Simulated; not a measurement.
# TiNaF2, PBE +U: a self-consistent calculation at fixed positions

Program: an electronic-structure code (development build), plane waves with its own PAW datasets. The cell is a known structure type with other elements put in, then strained and with its atoms displaced. It was generated, and needn't be a real material.

## Input

Lengths are in Å, energies in eV and positions fractional. Keys for the starting density, mixing and convergence are left out.

```yaml
crystal:
  lattice:
    - [1.552988, 2.637066, -0.001069]
    - [-1.558423, 2.640204, 0.006946]
    - [-1.572461, 0.887821, 6.19572]
  atoms:
    - { symbol: Ti, position: [0.001799, 0.997599, 0.003032] }
    - { symbol: Na, position: [0.478279, 0.987283, 0.516472] }
    - { symbol: F, position: [0.23116, 0.457423, 0.812152] }
    - { symbol: F, position: [0.729578, 0.572444, 0.183785] }
kpoints:
  mp_grid: { grid: [7, 7, 3], shift: [0.5, 0.5, 0.0] }
magnetization:
  spin_polarized: true
scf:
  occupations: { method: fermi_dirac }
hamiltonian:
  pseudopotentials: { kind: paw }
  xc: pbe
  hubbard:
    projectors: all-electron-ortho-atomic
    sites: [{ species: Ti, l: d, u: 3.03, j: 0.93 }]
basis:
  ecutwfc: 420
```

## Result

- Free energy: -5603.3312 eV per cell, -1400.8328 eV per atom (its zero depends on the PAW datasets)
- Energy extrapolated to zero smearing: -5603.3110 eV per cell
- Valence electrons: 35
- k-points at the start of the run: 74
- Spin: collinear
- Total spin moment of the cell: about 2.4 μB

Electrons near each atom are the smooth valence density's integral over a sphere (radii in Å: Ti 1.40, Na 1.40, F 0.96). The spheres may overlap, only waves up to 11 Å⁻¹ are summed, and the values aren't ionic charges. The spin moments are the program's own, from other spheres that don't overlap.

| Atom | Electrons | Spin moment, μB |
|---|---|---|
| Ti 1 | 11.35 | 1.43 |
| Na 2 | 8.35 | 0.01 |
| F 3 | 6.77 | 0.05 |
| F 4 | 6.78 | 0.06 |

Eigenvalues of the Hubbard occupation matrices (spin up; spin down):

- Ti 1 3d: 0.09 0.12 0.46 0.91 0.98; 0.03 0.04 0.04 0.09 0.11

Long-wave Fourier components of the smooth valence density, as its integral over the cell times exp(-iG·r), in electrons:

| h k l | d, Å | Re | Im |
|---|---|---|---|
| 0 0 1 | 6.191 | 7.48 | 0.70 |
| 0 0 2 | 3.095 | 6.53 | -1.87 |
| 0 1 1 | 2.657 | 0.06 | 0.16 |
| 1 0 0 | 2.649 | 0.48 | -0.94 |
| 1 1 0 | 2.612 | -2.93 | -1.42 |
| 1 0 -1 | 2.575 | 3.45 | 0.50 |
| 0 1 0 | 2.573 | 3.46 | 1.48 |
| 1 1 1 | 2.540 | 2.74 | 0.17 |
| 0 1 2 | 2.328 | 20.1 | -1.45 |
| 1 0 1 | 2.316 | 20.1 | 1.17 |
| 1 1 -1 | 2.292 | 18.0 | 2.07 |
| 1 0 -2 | 2.176 | -6.00 | -2.37 |
| 0 1 -1 | 2.169 | -5.99 | -0.20 |
| 1 1 2 | 2.153 | -3.89 | -0.45 |

This state isn't known to be the ground state.
